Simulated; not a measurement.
# Ba3MgNb2O9, a composed functional: a self-consistent calculation at fixed positions

Program: an electronic-structure code (development build), plane waves with its own PAW datasets. The cell is strained, with displaced atoms. It was generated, and needn't be a real material.

## Input

Lengths are in Å, energies in eV and positions fractional. Keys for the starting density, mixing and convergence are left out.

```yaml
crystal:
  lattice:
    - [5.642512, -0.08421, -0.017295]
    - [-2.894184, 4.935527, 0.005545]
    - [-0.021225, -0.004396, 6.804232]
  atoms:
    - { symbol: Ba, position: [0.342336, 0.671021, 0.663507] }
    - { symbol: Ba, position: [0.665101, 0.332629, 0.335628] }
    - { symbol: Ba, position: [0.002124, 0.004348, 0.990792] }
    - { symbol: Mg, position: [0.005072, 0.992772, 0.503971] }
    - { symbol: Nb, position: [0.336867, 0.664534, 0.181537] }
    - { symbol: Nb, position: [0.66961, 0.338573, 0.824344] }
    - { symbol: O, position: [0.509306, 0.001535, 0.997032] }
    - { symbol: O, position: [0.99575, 0.498011, 0.004665] }
    - { symbol: O, position: [0.497938, 0.498161, 0.005004] }
    - { symbol: O, position: [0.173107, 0.343072, 0.332997] }
    - { symbol: O, position: [0.660952, 0.82634, 0.321968] }
    - { symbol: O, position: [0.178533, 0.829995, 0.321474] }
    - { symbol: O, position: [0.337261, 0.172298, 0.67239] }
    - { symbol: O, position: [0.833544, 0.665858, 0.676226] }
    - { symbol: O, position: [0.823839, 0.168397, 0.675001] }
kpoints:
  mp_grid: { grid: [4, 4, 3], shift: [0.5, 0.5, 0.0] }
magnetization:
  spin_polarized: false
scf:
  occupations: { method: fermi_dirac, width: 0.0636 }
  lower_state_search: "off"
hamiltonian:
  pseudopotentials: { kind: paw }
  xc:
    exchange: { pbe: { weight: 1.0, kappa: 1.017, mu: 0.1674 } }
    correlation: lyp
basis:
  ecutwfc: 420
```

## Result

- Free energy: -33739.3554 eV per cell, -2249.2904 eV per atom (its zero depends on the PAW datasets)
- Energy extrapolated to zero smearing: -33739.3554 eV per cell
- Valence electrons: 120
- k-points at the start of the run: 24
- Spin: not polarised

Electrons near each atom are the smooth valence density's integral over a sphere (radii in Å: Ba 1.40, Mg 1.40, Nb 1.40, O 0.95). The spheres may overlap, only waves up to 11 Å⁻¹ are summed, and the values aren't ionic charges.

| Atom | Electrons |
|---|---|
| Ba 1 | 7.47 |
| Ba 2 | 7.47 |
| Ba 3 | 7.48 |
| Mg 4 | 9.94 |
| Nb 5 | 12.63 |
| Nb 6 | 12.43 |
| O 7 | 5.79 |
| O 8 | 5.82 |
| O 9 | 5.80 |
| O 10 | 5.80 |
| O 11 | 5.83 |
| O 12 | 5.81 |
| O 13 | 5.81 |
| O 14 | 5.81 |
| O 15 | 5.79 |

Long-wave Fourier components of the smooth valence density, as its integral over the cell times exp(-iG·r), in electrons:

| h k l | d, Å | Re | Im |
|---|---|---|---|
| 0 0 1 | 6.804 | 1.74 | 0.25 |
| 1 -1 0 | 4.951 | -1.44 | -0.06 |
| 0 1 0 | 4.892 | -2.23 | 0.38 |
| 1 0 0 | 4.825 | -2.66 | 0.20 |
| 1 -1 -1 | 4.012 | -24.9 | -0.26 |
| 1 -1 1 | 3.994 | 3.04 | 1.03 |
| 0 1 -1 | 3.974 | -24.7 | -1.68 |
| 0 1 1 | 3.969 | 2.92 | 0.58 |
| 1 0 -1 | 3.947 | 3.45 | 0.26 |
| 1 0 1 | 3.925 | -24.8 | 2.14 |
| 0 0 2 | 3.402 | -4.16 | 0.00 |
| 1 -2 0 | 2.861 | 15.8 | -0.70 |
| 2 -1 0 | 2.820 | 15.5 | -2.09 |
| 1 -1 -2 | 2.810 | 2.30 | 0.01 |

This state isn't known to be the ground state.
